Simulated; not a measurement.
# Se, r2SCAN: a self-consistent calculation at fixed positions

Program: an electronic-structure code (development build), plane waves with its own PAW datasets. The system is an isolated atom, molecule or cluster in a periodic box.

## Input

Lengths are in Å, energies in eV and positions fractional. Keys for the starting density, mixing and convergence are left out.

```yaml
crystal:
  lattice:
    - [9.158199, 0.0, 0.0]
    - [0.0, 8.769626, 0.0]
    - [0.0, 0.0, 11.260991]
  atoms:
    - { symbol: Se, position: [0.443988, 0.861214, 0.632376] }
kpoints:
  mp_grid: { grid: [1, 1, 1], shift: [0.0, 0.0, 0.0] }
magnetization:
  spin_polarized: false
scf:
  occupations: { method: methfessel_paxton, width: 0.0571 }
  lower_state_search: "off"
hamiltonian:
  pseudopotentials: { kind: paw }
  xc: r2scan
basis:
  ecutwfc: 500
```

## Result

- Free energy: -5474.2882 eV per cell, -5474.2882 eV per atom (its zero depends on the PAW datasets)
- Energy extrapolated to zero smearing: -5474.2776 eV per cell
- Valence electrons: 16
- k-points at the start of the run: 1
- Spin: not polarised

Electrons near each atom are the smooth valence density's integral over a sphere (radii in Å: Se 1.40). The spheres may overlap, only waves up to 11 Å⁻¹ are summed, and the values aren't ionic charges.

| Atom | Electrons |
|---|---|
| Se 1 | 14.47 |

Long-wave Fourier components of the smooth valence density, as its integral over the cell times exp(-iG·r), in electrons:

| h k l | d, Å | Re | Im |
|---|---|---|---|
| 0 0 1 | 11.261 | -10.4 | 11.4 |
| 1 0 0 | 9.158 | -14.3 | -5.24 |
| 0 1 0 | 8.770 | 9.72 | 11.6 |
| 1 0 1 | 7.105 | 13.0 | -6.79 |
| 1 0 -1 | 7.105 | 5.55 | 13.6 |
| 0 1 1 | 6.919 | -14.6 | -0.59 |
| 0 1 -1 | 6.919 | 1.94 | -14.5 |
| 1 1 0 | 6.334 | -4.90 | -13.5 |
| 1 -1 0 | 6.334 | -12.5 | 7.16 |
| 0 0 2 | 5.630 | -1.30 | -14.0 |
| 1 1 1 | 5.521 | 12.9 | 5.34 |
| 1 1 -1 | 5.521 | -6.51 | 12.4 |
| 1 -1 1 | 5.521 | 3.03 | -13.6 |
| 1 -1 -1 | 5.521 | 13.3 | 4.28 |

This state isn't known to be the ground state.
